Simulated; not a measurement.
# SrCoO3, r2SCAN: a self-consistent calculation at fixed positions

Program: an electronic-structure code (development build), plane waves with its own PAW datasets. The cell matches entry 1551939 of the Crystallography Open Database, at 0.981 times its volume per atom.

## Input

Lengths are in Å, energies in eV and positions fractional. Keys for the starting density, mixing and convergence are left out.

```yaml
crystal:
  lattice:
    - [3.804284, 0.0, 0.0]
    - [0.0, 3.804284, 0.0]
    - [0.0, 0.0, 3.804284]
  atoms:
    - { symbol: Sr, position: [0.0, 0.0, 0.0] }
    - { symbol: Co, position: [0.5, 0.5, 0.5] }
    - { symbol: O, position: [0.5, 0.5, 0.0] }
    - { symbol: O, position: [0.0, 0.5, 0.5] }
    - { symbol: O, position: [0.5, 0.0, 0.5] }
kpoints:
  mp_grid: { grid: [5, 5, 5], shift: [0.0, 0.0, 0.0] }
magnetization:
  spin_polarized: false
scf:
  occupations: { method: fermi_dirac }
  lower_state_search: "off"
hamiltonian:
  pseudopotentials: { kind: paw }
  xc: r2scan
basis:
  ecutwfc: 500
```

## Result

- Free energy: -10393.8019 eV per cell, -2078.7604 eV per atom (its zero depends on the PAW datasets)
- Energy extrapolated to zero smearing: -10393.6820 eV per cell
- Valence electrons: 45
- k-points at the start of the run: 10
- Spin: not polarised

Electrons near each atom are the smooth valence density's integral over a sphere (radii in Å: Sr 1.40, Co 1.39, O 0.95). The spheres may overlap, only waves up to 11 Å⁻¹ are summed, and the values aren't ionic charges.

| Atom | Electrons |
|---|---|
| Sr 1 | 8.10 |
| Co 2 | 17.77 |
| O 3 | 5.68 |
| O 4 | 5.68 |
| O 5 | 5.68 |

Long-wave Fourier components of the smooth valence density, as its integral over the cell times exp(-iG·r), in electrons:

| h k l | d, Å | Re | Im |
|---|---|---|---|
| 0 0 1 | 3.804 | -12.8 | 0.00 |
| 0 1 0 | 3.804 | -12.8 | 0.00 |
| 1 0 0 | 3.804 | -12.8 | 0.00 |
| 0 1 1 | 2.690 | 11.5 | 0.00 |
| 0 1 -1 | 2.690 | 11.5 | 0.00 |
| 1 0 1 | 2.690 | 11.5 | 0.00 |
| 1 0 -1 | 2.690 | 11.5 | 0.00 |
| 1 1 0 | 2.690 | 11.5 | 0.00 |
| 1 -1 0 | 2.690 | 11.5 | 0.00 |
| 1 1 1 | 2.196 | 2.84 | 0.00 |
| 1 1 -1 | 2.196 | 2.84 | 0.00 |
| 1 -1 1 | 2.196 | 2.84 | 0.00 |
| 1 -1 -1 | 2.196 | 2.84 | 0.00 |
| 0 0 2 | 1.902 | 19.5 | 0.00 |

This state isn't known to be the ground state.
